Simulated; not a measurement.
# PbSr2, r2SCAN: a self-consistent calculation at fixed positions

Program: an electronic-structure code (development build), plane waves with its own PAW datasets. The cell is a crystal's, with a point defect. It was generated, and needn't be a real material.

## Input

Lengths are in Å, energies in eV and positions fractional. Keys for the starting density, mixing and convergence are left out.

```yaml
crystal:
  lattice:
    - [4.893509, 0.009592, -0.007578]
    - [2.435065, -5.975903, 0.001303]
    - [0.007019, 0.003871, -4.521387]
  atoms:
    - { symbol: Pb, position: [0.430803, 0.12885, 0.753902] }
    - { symbol: Sr, position: [0.144281, 0.732353, 0.744927] }
    - { symbol: Sr, position: [0.883581, 0.238166, 0.249272] }
kpoints:
  mp_grid: { grid: [4, 3, 4], shift: [0.0, 0.5, 0.5] }
magnetization:
  spin_polarized: false
scf:
  occupations: { method: fermi_dirac }
  lower_state_search: "off"
hamiltonian:
  pseudopotentials: { kind: paw }
  xc: r2scan
basis:
  ecutwfc: 500
```

## Result

- Free energy: -19032.2350 eV per cell, -6344.0783 eV per atom (its zero depends on the PAW datasets)
- Energy extrapolated to zero smearing: -19032.2094 eV per cell
- Valence electrons: 34
- k-points at the start of the run: 24
- Spin: not polarised

Electrons near each atom are the smooth valence density's integral over a sphere (radii in Å: Pb 1.40, Sr 1.40). The spheres may overlap, only waves up to 11 Å⁻¹ are summed, and the values aren't ionic charges.

| Atom | Electrons |
|---|---|
| Pb 1 | 12.16 |
| Sr 2 | 7.98 |
| Sr 3 | 8.01 |

Long-wave Fourier components of the smooth valence density, as the integral over the cell of the density times exp(-iG·r), in electrons:

| h k l | d, Å | Re | Im |
|---|---|---|---|
| 0 1 0 | 5.981 | 8.03 | -8.74 |
| 1 0 0 | 4.535 | -0.55 | -5.25 |
| 1 1 0 | 4.523 | -0.30 | 3.92 |
| 0 0 1 | 4.521 | 0.08 | 10.5 |
| 0 1 -1 | 3.610 | 4.68 | -5.55 |
| 0 1 1 | 3.604 | -4.33 | 4.83 |
| 1 0 1 | 3.208 | 10.3 | -7.73 |
| 1 1 1 | 3.201 | -10.1 | -7.42 |
| 1 0 -1 | 3.196 | -10.8 | 7.81 |
| 1 1 -1 | 3.194 | 9.51 | 7.29 |
| 1 -1 0 | 3.097 | -9.46 | -5.79 |
| 1 2 0 | 3.085 | -9.62 | 6.18 |
| 0 2 0 | 2.990 | -9.46 | -8.97 |
| 1 -1 1 | 2.559 | 10.8 | -2.91 |

This state isn't known to be the ground state.
